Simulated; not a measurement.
# YAs, a composed functional: a self-consistent calculation at fixed positions

Program: an electronic-structure code (development build), plane waves with its own PAW datasets. The cell is strained, with displaced atoms. It was generated, and needn't be a real material.

## Input

Lengths are in Å, energies in eV and positions fractional. Keys for the starting density, mixing and convergence are left out.

```yaml
crystal:
  lattice:
    - [-0.011493, 2.798551, 2.894043]
    - [2.790183, 0.039308, 2.843242]
    - [2.785655, 2.743222, 0.043836]
  atoms:
    - { symbol: "Y", position: [0.914167, 0.023955, 0.997163] }
    - { symbol: As, position: [0.507354, 0.530154, 0.517359] }
kpoints:
  mp_grid: { grid: [3, 3, 3], shift: [0, 0, 0] }
magnetization:
  spin_polarized: false
scf:
  occupations: { method: gaussian, width: 0.2125 }
hamiltonian:
  pseudopotentials: { kind: paw }
  xc:
    exchange: pbe
    correlation: pbe
    exx: { coeff: 0.226, omega: 0.256 }
basis:
  ecutwfc: 420
```

## Result

The hybrid ran on the mesh above. Its free energy and density were then corrected to a 6×6×6 mesh, by adding the change that a PBE run showed between the two meshes.

- Free energy: -8710.5013 eV per cell, -4355.2507 eV per atom (its zero depends on the PAW datasets)
- Valence electrons: 26
- k-points at the start of the run: 14
- Spin: not polarised

Electrons near each atom are the smooth valence density's integral over a sphere (radii in Å: Y 1.40, As 1.40). The spheres may overlap, only waves up to 11 Å⁻¹ are summed, and the values aren't ionic charges.

| Atom | Electrons |
|---|---|
| Y 1 | 9.09 |
| As 2 | 14.51 |

Long-wave Fourier components of the smooth valence density, as its integral over the cell times exp(-iG·r), in electrons:

| h k l | d, Å | Re | Im |
|---|---|---|---|
| 1 0 0 | 3.274 | -5.80 | 3.49 |
| 1 1 1 | 3.256 | -4.81 | 5.93 |
| 0 1 0 | 3.196 | -4.83 | 1.15 |
| 0 0 1 | 3.189 | -4.89 | 1.26 |
| 1 1 0 | 2.845 | 14.1 | -0.46 |
| 0 1 1 | 2.794 | 14.0 | -3.49 |
| 1 0 1 | 2.750 | 13.4 | 0.94 |
| 2 1 1 | 2.012 | 8.30 | -0.42 |
| 1 0 -1 | 1.996 | 9.54 | 1.85 |
| 1 2 1 | 1.991 | 8.82 | -2.90 |
| 1 -1 0 | 1.965 | 9.00 | 2.71 |
| 1 1 2 | 1.954 | 8.69 | -1.95 |
| 0 1 -1 | 1.945 | 9.47 | -0.97 |
| 2 1 0 | 1.726 | -4.54 | 3.32 |

This state isn't known to be the ground state.
